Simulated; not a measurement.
# W2La2, PBE with spin-orbit coupling: a self-consistent calculation at fixed positions

Program: an electronic-structure code (development build), plane waves with its own PAW datasets. The cell is a known structure type with other elements put in, at an estimated volume. It was generated, and needn't be a real material.

## Input

Lengths are in Å, energies in eV and positions fractional. Keys for the starting density, mixing and convergence are left out.

```yaml
crystal:
  lattice:
    - [3.81664, 0.0, 3.727462]
    - [-1.90832, 3.305312, 0.0]
    - [3.81664, 0.0, -3.727462]
  atoms:
    - { symbol: W, position: [0.0, 0.0, 0.0], spin: 1, spin_axis: [0.71542, 0.0, -0.6987] }
    - { symbol: W, position: [0.5, 0.0, 0.5], spin: 1, spin_axis: [0.71542, 0.0, -0.6987] }
    - { symbol: La, position: [0.083335, 0.33333, 0.583335] }
    - { symbol: La, position: [0.583335, 0.33333, 0.083335] }
kpoints:
  mp_grid: { grid: [4, 5, 4], shift: [0.0, 0.5, 0.0] }
magnetization:
  noncollinear: true
  spin_orbit: true
scf:
  occupations: { method: fermi_dirac }
hamiltonian:
  pseudopotentials: { kind: paw_fr }
  xc: pbe
basis:
  ecutwfc: 420
```

## Result

- Free energy: -33322.6852 eV per cell, -8330.6713 eV per atom (its zero depends on the PAW datasets)
- Energy extrapolated to zero smearing: -33322.5905 eV per cell
- Valence electrons: 50
- k-points at the start of the run: 80
- Spin: spinor wavefunctions, with every site's spin moment under 0.01 μB

Electrons near each atom are the smooth valence density's integral over a sphere (radii in Å: W 1.40, La 1.40). The spheres may overlap, only waves up to 11 Å⁻¹ are summed, and the values aren't ionic charges.

| Atom | Electrons |
|---|---|
| W 1 | 12.45 |
| W 2 | 12.45 |
| La 3 | 8.67 |
| La 4 | 8.67 |

Long-wave Fourier components of the smooth valence density, as its integral over the cell times exp(-iG·r), in electrons:

| h k l | d, Å | Re | Im |
|---|---|---|---|
| 1 0 -1 | 3.728 | 6.98 | 0.00 |
| 0 1 0 | 3.305 | 11.6 | -8.24 |
| 1 0 1 | 3.305 | 11.6 | 8.23 |
| 1 -1 1 | 3.305 | 11.6 | -8.24 |
| 1 -1 -1 | 2.473 | 13.9 | -4.71 |
| 1 1 -1 | 2.473 | 13.9 | 4.71 |
| 0 0 2 | 2.473 | 13.9 | -4.71 |
| 0 1 -2 | 2.473 | 13.9 | -4.71 |
| 2 0 0 | 2.473 | 13.9 | -4.71 |
| 2 -1 0 | 2.473 | 13.9 | 4.71 |
| 1 1 1 | 1.908 | 9.43 | 0.00 |
| 1 -2 1 | 1.908 | 9.42 | 0.00 |
| 2 -1 2 | 1.908 | 9.43 | 0.00 |
| 2 0 -2 | 1.864 | 8.27 | 0.00 |

This state isn't known to be the ground state.
